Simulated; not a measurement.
# Ir6CaSb4, PBE with spin-orbit coupling: a self-consistent calculation at fixed positions

Program: an electronic-structure code (development build), plane waves with its own PAW datasets. The cell is a known structure type with other elements put in, then strained and with its atoms displaced. It was generated, and needn't be a real material.

## Input

Lengths are in Å, energies in eV and positions fractional. Keys for the starting density, mixing and convergence are left out.

```yaml
crystal:
  lattice:
    - [7.982226, -0.0694, 0.05247]
    - [-4.051215, 6.875946, 0.008469]
    - [0.027361, 0.020896, 3.959902]
  atoms:
    - { symbol: Ir, position: [0.532955, 0.464428, 0.050432] }
    - { symbol: Ir, position: [0.940449, 0.46391, 0.006427] }
    - { symbol: Ir, position: [0.561569, 0.080191, 0.998379] }
    - { symbol: Ca, position: [0.998147, 0.998316, 0.011146] }
    - { symbol: Sb, position: [0.801938, 0.174671, 0.490056] }
    - { symbol: Sb, position: [0.38511, 0.181382, 0.477788] }
    - { symbol: Sb, position: [0.809355, 0.619971, 0.483024] }
    - { symbol: Sb, position: [0.342153, 0.688556, 0.024279] }
    - { symbol: Ir, position: [0.179481, 0.798585, 0.490228] }
    - { symbol: Ir, position: [0.597408, 0.808078, 0.470675] }
    - { symbol: Ir, position: [0.191756, 0.384984, 0.529426] }
kpoints:
  mp_grid: { grid: [3, 3, 5], shift: [0.0, 0.0, 0.5] }
magnetization:
  noncollinear: true
  spin_orbit: true
scf:
  occupations: { method: gaussian, width: 0.08 }
hamiltonian:
  pseudopotentials: { kind: paw_fr }
  xc: pbe
basis:
  ecutwfc: 420
```

## Result

- Free energy: -99567.1456 eV per cell, -9051.5587 eV per atom (its zero depends on the PAW datasets)
- Energy extrapolated to zero smearing: -99567.1350 eV per cell
- Valence electrons: 172
- k-points at the start of the run: 23
- Spin: spinor wavefunctions, with every site's spin moment under 0.01 μB

Electrons near each atom are the smooth valence density's integral over a sphere (radii in Å: Ir 1.40, Ca 1.40, Sb 1.40). The spheres may overlap, only waves up to 11 Å⁻¹ are summed, and the values aren't ionic charges.

| Atom | Electrons |
|---|---|
| Ir 1 | 15.89 |
| Ir 2 | 15.84 |
| Ir 3 | 16.04 |
| Ca 4 | 8.44 |
| Sb 5 | 13.47 |
| Sb 6 | 13.31 |
| Sb 7 | 13.34 |
| Sb 8 | 13.38 |
| Ir 9 | 15.98 |
| Ir 10 | 16.03 |
| Ir 11 | 15.79 |

Long-wave Fourier components of the smooth valence density, as its integral over the cell times exp(-iG·r), in electrons:

| h k l | d, Å | Re | Im |
|---|---|---|---|
| 1 -1 0 | 6.947 | -17.9 | 3.73 |
| 1 0 0 | 6.841 | -14.8 | 0.35 |
| 0 1 0 | 6.840 | -12.2 | 2.10 |
| 2 -1 0 | 3.990 | -7.86 | -4.02 |
| 1 -2 0 | 3.990 | -9.13 | 3.28 |
| 0 0 1 | 3.959 | -14.8 | -10.5 |
| 1 1 0 | 3.930 | -6.15 | 2.73 |
| 2 -2 0 | 3.473 | -1.48 | -9.84 |
| 1 0 1 | 3.452 | -5.95 | 10.5 |
| 1 -1 1 | 3.450 | -12.5 | -3.60 |
| 0 1 1 | 3.442 | -6.02 | -2.60 |
| 1 -1 -1 | 3.430 | -7.35 | 0.59 |
| 2 0 0 | 3.421 | 3.37 | -0.24 |
| 0 2 0 | 3.420 | -2.34 | -6.39 |

This state isn't known to be the ground state.
